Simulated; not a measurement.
# Pd2Mn6N2, a composed functional: a self-consistent calculation at fixed positions

Program: an electronic-structure code (development build), plane waves with its own PAW datasets. The cell is strained, with displaced atoms. It was generated, and needn't be a real material.

## Input

Lengths are in Å, energies in eV and positions fractional. Keys for the starting density, mixing and convergence are left out.

```yaml
crystal:
  lattice:
    - [7.778984, -0.059996, -0.068118]
    - [-0.029998, 3.87066, -0.028023]
    - [-0.034059, -0.028023, 3.906808]
  atoms:
    - { symbol: Pd, position: [0.997179, 0.972814, 0.994337] }
    - { symbol: Pd, position: [0.495446, 0.987945, 0.992365] }
    - { symbol: Mn, position: [0.990147, 0.502775, 0.48515] }
    - { symbol: Mn, position: [0.502098, 0.492682, 0.508537] }
    - { symbol: Mn, position: [0.251744, 0.01776, 0.497706] }
    - { symbol: Mn, position: [0.753183, 0.000173, 0.507927] }
    - { symbol: Mn, position: [0.248775, 0.503965, 0.002218] }
    - { symbol: Mn, position: [0.746089, 0.50039, 0.995704] }
    - { symbol: "N", position: [0.253625, 0.490956, 0.505779] }
    - { symbol: "N", position: [0.744012, 0.500649, 0.499901] }
kpoints:
  mp_grid: { grid: [3, 5, 5], shift: [0.5, 0.0, 0.0] }
magnetization:
  spin_polarized: false
scf:
  occupations: { method: fermi_dirac, width: 0.0367 }
  lower_state_search: "off"
hamiltonian:
  pseudopotentials: { kind: paw }
  xc: { exchange: r2scan, correlation: pbe }
basis:
  ecutwfc: 500
```

## Result

- Free energy: -38158.0987 eV per cell, -3815.8099 eV per atom (its zero depends on the PAW datasets)
- Energy extrapolated to zero smearing: -38158.0617 eV per cell
- Valence electrons: 136
- k-points at the start of the run: 38
- Spin: not polarised

Electrons near each atom are the smooth valence density's integral over a sphere (radii in Å: Pd 1.40, Mn 1.40, N 1.02). The spheres may overlap, only waves up to 11 Å⁻¹ are summed, and the values aren't ionic charges.

| Atom | Electrons |
|---|---|
| Pd 1 | 17.41 |
| Pd 2 | 17.41 |
| Mn 3 | 14.90 |
| Mn 4 | 15.09 |
| Mn 5 | 15.04 |
| Mn 6 | 15.01 |
| Mn 7 | 14.93 |
| Mn 8 | 14.97 |
| N 9 | 5.21 |
| N 10 | 5.26 |

Long-wave Fourier components of the smooth valence density, as its integral over the cell times exp(-iG·r), in electrons:

| h k l | d, Å | Re | Im |
|---|---|---|---|
| 1 0 0 | 7.777 | -0.41 | 0.87 |
| 0 0 1 | 3.906 | -3.86 | 1.41 |
| 2 0 0 | 3.889 | -4.00 | 2.31 |
| 0 1 0 | 3.870 | -4.20 | 1.81 |
| 1 0 -1 | 3.515 | 1.00 | 0.84 |
| 1 -1 0 | 3.487 | 1.64 | -2.90 |
| 1 0 1 | 3.466 | -1.00 | -2.80 |
| 1 1 0 | 3.443 | -0.87 | 1.02 |
| 2 0 -1 | 2.780 | 8.25 | -1.05 |
| 0 1 -1 | 2.769 | 8.08 | 3.13 |
| 2 -1 0 | 2.765 | 8.21 | -2.04 |
| 2 0 1 | 2.732 | 8.21 | -1.18 |
| 0 1 1 | 2.729 | 7.78 | 5.87 |
| 2 1 0 | 2.722 | 7.83 | 4.73 |

This state isn't known to be the ground state.
